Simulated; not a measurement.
# Se4Cs2Cd2, BLYP: a self-consistent calculation at fixed positions

Program: an electronic-structure code (development build), plane waves with its own PAW datasets. The cell is a known structure type with other elements put in, at an estimated volume. It was generated, and needn't be a real material.

## Input

Lengths are in Å, energies in eV and positions fractional. Keys for the starting density, mixing and convergence are left out.

```yaml
crystal:
  lattice:
    - [0.0, 0.0, 5.785402]
    - [7.610686, 0.0, 0.0]
    - [3.805343, 6.361808, -2.892701]
  atoms:
    - { symbol: Se, position: [0.0, 0.244, 0.0] }
    - { symbol: Se, position: [0.0, 0.756, 0.0] }
    - { symbol: Cs, position: [0.329, 0.671, 0.658] }
    - { symbol: Cs, position: [0.671, 0.329, 0.342] }
    - { symbol: Cd, position: [0.242, 0.0, 0.0] }
    - { symbol: Cd, position: [0.758, 0.0, 0.0] }
    - { symbol: Se, position: [0.651, 0.849, 0.302] }
    - { symbol: Se, position: [0.349, 0.151, 0.698] }
kpoints:
  mp_grid: { grid: [4, 3, 3], shift: [0.5, 0.0, 0.0] }
magnetization:
  spin_polarized: false
scf:
  occupations: { method: fermi_dirac }
  lower_state_search: "off"
hamiltonian:
  pseudopotentials: { kind: paw }
  xc: blyp
basis:
  ecutwfc: 420
```

## Result

- Free energy: -49841.4543 eV per cell, -6230.1818 eV per atom (its zero depends on the PAW datasets)
- Energy extrapolated to zero smearing: -49841.3248 eV per cell
- Valence electrons: 122
- k-points at the start of the run: 12
- Spin: not polarised

Electrons near each atom are the smooth valence density's integral over a sphere (radii in Å: Se 1.40, Cs 1.40, Cd 1.40). The spheres may overlap, only waves up to 11 Å⁻¹ are summed, and the values aren't ionic charges.

| Atom | Electrons |
|---|---|
| Se 1 | 15.23 |
| Se 2 | 15.23 |
| Cs 3 | 6.66 |
| Cs 4 | 6.66 |
| Cd 5 | 19.33 |
| Cd 6 | 19.33 |
| Se 7 | 15.15 |
| Se 8 | 15.15 |

Long-wave Fourier components of the smooth valence density, as its integral over the cell times exp(-iG·r), in electrons:

| h k l | d, Å | Re | Im |
|---|---|---|---|
| 0 1 0 | 6.531 | 47.9 | 0.00 |
| 0 1 1 | 6.531 | 47.9 | 0.00 |
| 0 0 1 | 6.362 | 48.4 | 0.00 |
| 1 0 0 | 5.266 | 7.75 | 0.00 |
| 1 0 -1 | 5.266 | 7.75 | 0.00 |
| 1 1 0 | 4.606 | -13.6 | 0.00 |
| 1 -1 -1 | 4.606 | -13.6 | 0.00 |
| 0 2 1 | 3.805 | 39.3 | 0.00 |
| 1 1 1 | 3.731 | 5.74 | 0.00 |
| 1 1 -1 | 3.731 | 5.74 | 0.00 |
| 1 -1 0 | 3.731 | 5.74 | 0.00 |
| 1 -1 -2 | 3.731 | 5.74 | 0.00 |
| 0 1 2 | 3.705 | 16.1 | 0.00 |
| 0 1 -1 | 3.705 | 16.1 | 0.00 |

This state isn't known to be the ground state.
